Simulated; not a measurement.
# Rb3LiB4V, r2SCAN: a self-consistent calculation at fixed positions

Program: an electronic-structure code (development build), plane waves with its own PAW datasets. The system is an isolated atom, molecule or cluster in a periodic box.

## Input

Lengths are in Å, energies in eV and positions fractional. Keys for the starting density, mixing and convergence are left out.

```yaml
crystal:
  lattice:
    - [14.610562, 0.0, 0.0]
    - [0.0, 14.186337, 0.0]
    - [0.0, 0.0, 17.486509]
  atoms:
    - { symbol: Rb, position: [0.492355848, 0.640430279, 0.57543856] }
    - { symbol: Rb, position: [0.349129438, 0.448897288, 0.518049915] }
    - { symbol: Rb, position: [0.650870562, 0.540101705, 0.70829069] }
    - { symbol: Li, position: [0.587256705, 0.460737684, 0.526070469] }
    - { symbol: B, position: [0.52188221, 0.495886496, 0.443622207] }
    - { symbol: V, position: [0.494660155, 0.460957611, 0.35520714], spin: 2 }
    - { symbol: B, position: [0.533110887, 0.535416276, 0.29170931] }
    - { symbol: B, position: [0.542267876, 0.359569721, 0.332180132] }
    - { symbol: B, position: [0.379533714, 0.454256074, 0.35254221] }
kpoints:
  mp_grid: { grid: [1, 1, 1], shift: [0.0, 0.0, 0.0] }
magnetization:
  spin_polarized: true
scf:
  occupations: { method: gaussian, width: 0.0168 }
hamiltonian:
  pseudopotentials: { kind: paw }
  xc: r2scan
basis:
  ecutwfc: 500
```

## Result

- Free energy: -13560.7991 eV per cell, -1506.7555 eV per atom (its zero depends on the PAW datasets)
- Energy extrapolated to zero smearing: -13560.7991 eV per cell
- Valence electrons: 55
- k-points at the start of the run: 1
- Spin: collinear
- Total spin moment of the cell: about 1.0 μB

Electrons near each atom are the smooth valence density's integral over a sphere (radii in Å: Rb 1.40, Li 1.40, B 1.15, V 1.40). The spheres may overlap, only waves up to 11 Å⁻¹ are summed, and the values aren't ionic charges. The spin moments are the program's own, from other spheres that don't overlap.

| Atom | Electrons | Spin moment, μB |
|---|---|---|
| Rb 1 | 7.47 | 0.03 |
| Rb 2 | 7.48 | 0.01 |
| Rb 3 | 7.44 | 0.00 |
| Li 4 | 2.89 | 0.01 |
| B 5 | 3.08 | 0.24 |
| V 6 | 14.41 | 0.08 |
| B 7 | 2.86 | -0.01 |
| B 8 | 2.81 | 0.00 |
| B 9 | 2.76 | 0.01 |

Long-wave Fourier components of the smooth valence density, as its integral over the cell times exp(-iG·r), in electrons:

| h k l | d, Å | Re | Im |
|---|---|---|---|
| 0 0 1 | 17.486 | -36.0 | -5.72 |
| 1 0 0 | 14.611 | -44.8 | 0.51 |
| 0 1 0 | 14.186 | -47.5 | -0.43 |
| 1 0 1 | 11.212 | 23.3 | 12.7 |
| 1 0 -1 | 11.212 | 36.0 | -4.44 |
| 0 1 1 | 11.017 | 21.8 | 6.44 |
| 0 1 -1 | 11.017 | 39.7 | -5.52 |
| 1 1 0 | 10.178 | 35.1 | -0.53 |
| 1 -1 0 | 10.178 | 41.6 | -0.40 |
| 1 1 1 | 8.796 | -9.25 | -13.2 |
| 1 1 -1 | 8.796 | -37.0 | 6.80 |
| 1 -1 1 | 8.796 | -28.7 | -11.4 |
| 1 -1 -1 | 8.796 | -25.4 | 2.92 |
| 0 0 2 | 8.743 | 2.21 | 7.38 |

This state isn't known to be the ground state.
